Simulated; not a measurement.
# Fe2Zr4, PBE: a self-consistent calculation at fixed positions

Program: an electronic-structure code (development build), plane waves with its own PAW datasets. The cell matches entry 1523794 of the Crystallography Open Database, at 0.976 times its volume per atom.

## Input

Lengths are in Å, energies in eV and positions fractional. Keys for the starting density, mixing and convergence are left out.

```yaml
crystal:
  lattice:
    - [-3.167004, 3.167004, 2.775654]
    - [3.167004, -3.167004, 2.775654]
    - [3.167004, 3.167004, -2.775654]
  atoms:
    - { symbol: Fe, position: [0.25, 0.25, 0.0] }
    - { symbol: Fe, position: [0.75, 0.75, 0.0] }
    - { symbol: Zr, position: [0.6728, 0.1728, 0.8456] }
    - { symbol: Zr, position: [0.1728, 0.3272, 0.5] }
    - { symbol: Zr, position: [0.3272, 0.8272, 0.1544] }
    - { symbol: Zr, position: [0.8272, 0.6728, 0.5] }
kpoints:
  mp_grid: { grid: [4, 4, 4], shift: [0.5, 0.5, 0.5] }
magnetization:
  spin_polarized: false
scf:
  occupations: { method: fermi_dirac }
  lower_state_search: "off"
hamiltonian:
  pseudopotentials: { kind: paw }
  xc: pbe
basis:
  ecutwfc: 420
```

## Result

- Free energy: -25697.2790 eV per cell, -4282.8798 eV per atom (its zero depends on the PAW datasets)
- Energy extrapolated to zero smearing: -25697.1530 eV per cell
- Valence electrons: 80
- k-points at the start of the run: 11
- Spin: not polarised

Electrons near each atom are the smooth valence density's integral over a sphere (radii in Å: Fe 1.40, Zr 1.40). The spheres may overlap, only waves up to 11 Å⁻¹ are summed, and the values aren't ionic charges.

| Atom | Electrons |
|---|---|
| Fe 1 | 15.97 |
| Fe 2 | 15.97 |
| Zr 3 | 10.13 |
| Zr 4 | 10.13 |
| Zr 5 | 10.13 |
| Zr 6 | 10.13 |

Long-wave Fourier components of the smooth valence density, as its integral over the cell times exp(-iG·r), in electrons:

| h k l | d, Å | Re | Im |
|---|---|---|---|
| 0 0 1 | 4.479 | 20.0 | 0.00 |
| 1 -1 0 | 4.479 | 20.0 | 0.00 |
| 1 -1 1 | 3.167 | 9.43 | 0.00 |
| 1 -1 -1 | 3.167 | 9.43 | 0.00 |
| 1 1 -1 | 2.776 | -0.45 | 0.00 |
| 1 0 1 | 2.523 | -13.7 | 0.00 |
| 0 1 1 | 2.523 | 13.7 | 0.00 |
| 0 1 -2 | 2.523 | -13.7 | 0.00 |
| 1 0 -2 | 2.523 | 13.7 | 0.00 |
| 1 -2 1 | 2.523 | 13.7 | 0.00 |
| 2 -1 0 | 2.523 | 13.7 | 0.00 |
| 1 -2 0 | 2.523 | -13.7 | 0.00 |
| 2 -1 -1 | 2.523 | -13.7 | 0.00 |
| 0 2 -1 | 2.359 | -23.0 | 0.00 |

This state isn't known to be the ground state.
